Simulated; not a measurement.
# Pd4Se8Cu4, r2SCAN: a self-consistent calculation at fixed positions

Program: an electronic-structure code (development build), plane waves with its own PAW datasets. The cell is a known structure type with other elements put in, then strained and with its atoms displaced. It was generated, and needn't be a real material.

## Input

Lengths are in Å, energies in eV and positions fractional. Keys for the starting density, mixing and convergence are left out.

```yaml
crystal:
  lattice:
    - [6.206799, -0.247007, -0.138772]
    - [-0.272522, 7.257773, 0.096892]
    - [-1.126801, 0.130016, 6.909123]
  atoms:
    - { symbol: Pd, position: [0.813953, 0.053661, 0.199919] }
    - { symbol: Pd, position: [0.185595, 0.551785, 0.302935] }
    - { symbol: Pd, position: [0.197613, 0.948313, 0.802084] }
    - { symbol: Pd, position: [0.811327, 0.444996, 0.702131] }
    - { symbol: Se, position: [0.414701, 0.619097, 0.725314] }
    - { symbol: Se, position: [0.588417, 0.114699, 0.779582] }
    - { symbol: Se, position: [0.590661, 0.390956, 0.274217] }
    - { symbol: Se, position: [0.417258, 0.889233, 0.219052] }
    - { symbol: Cu, position: [0.412704, 0.147879, 0.441275] }
    - { symbol: Cu, position: [0.583636, 0.649945, 0.058797] }
    - { symbol: Cu, position: [0.591803, 0.8499, 0.563442] }
    - { symbol: Cu, position: [0.414217, 0.350714, 0.934066] }
    - { symbol: Se, position: [0.088373, 0.234004, 0.499983] }
    - { symbol: Se, position: [0.914303, 0.724098, 0.999288] }
    - { symbol: Se, position: [0.918452, 0.77659, 0.504458] }
    - { symbol: Se, position: [0.090376, 0.272104, 0.998368] }
kpoints:
  mp_grid: { grid: [3, 3, 3], shift: [0.0, 0.0, 0.5] }
magnetization:
  spin_polarized: false
scf:
  occupations: { method: fermi_dirac, width: 0.0261 }
  lower_state_search: "off"
hamiltonian:
  pseudopotentials: { kind: paw }
  xc: r2scan
basis:
  ecutwfc: 500
```

## Result

- Free energy: -98291.6454 eV per cell, -6143.2278 eV per atom (its zero depends on the PAW datasets)
- Energy extrapolated to zero smearing: -98291.6332 eV per cell
- Valence electrons: 276
- k-points at the start of the run: 14
- Spin: not polarised

Electrons near each atom are the smooth valence density's integral over a sphere (radii in Å: Pd 1.40, Se 1.40, Cu 1.40). The spheres may overlap, only waves up to 11 Å⁻¹ are summed, and the values aren't ionic charges.

| Atom | Electrons |
|---|---|
| Pd 1 | 17.01 |
| Pd 2 | 16.96 |
| Pd 3 | 17.02 |
| Pd 4 | 16.96 |
| Se 5 | 15.05 |
| Se 6 | 15.05 |
| Se 7 | 15.01 |
| Se 8 | 15.03 |
| Cu 9 | 18.73 |
| Cu 10 | 18.87 |
| Cu 11 | 18.78 |
| Cu 12 | 18.86 |
| Se 13 | 14.89 |
| Se 14 | 14.95 |
| Se 15 | 14.90 |
| Se 16 | 14.97 |

Long-wave Fourier components of the smooth valence density, as its integral over the cell times exp(-iG·r), in electrons:

| h k l | d, Å | Re | Im |
|---|---|---|---|
| 0 1 0 | 7.240 | -0.18 | -0.07 |
| 0 0 1 | 6.881 | 1.08 | 1.96 |
| 1 0 0 | 6.092 | -36.3 | -0.11 |
| 0 1 1 | 5.048 | -20.2 | 0.34 |
| 1 0 -1 | 5.037 | -2.12 | 1.50 |
| 0 1 -1 | 4.929 | -19.7 | 0.09 |
| 1 -1 0 | 4.835 | 18.3 | 0.48 |
| 1 1 0 | 4.505 | -20.5 | -0.99 |
| 1 -1 -1 | 4.292 | 4.22 | -0.36 |
| 1 0 1 | 4.199 | -1.36 | -1.55 |
| 1 1 -1 | 3.993 | 6.05 | -1.09 |
| 1 -1 1 | 3.688 | 41.8 | -0.55 |
| 0 2 0 | 3.620 | -16.4 | 0.78 |
| 1 1 1 | 3.579 | 41.8 | -2.11 |

This state isn't known to be the ground state.
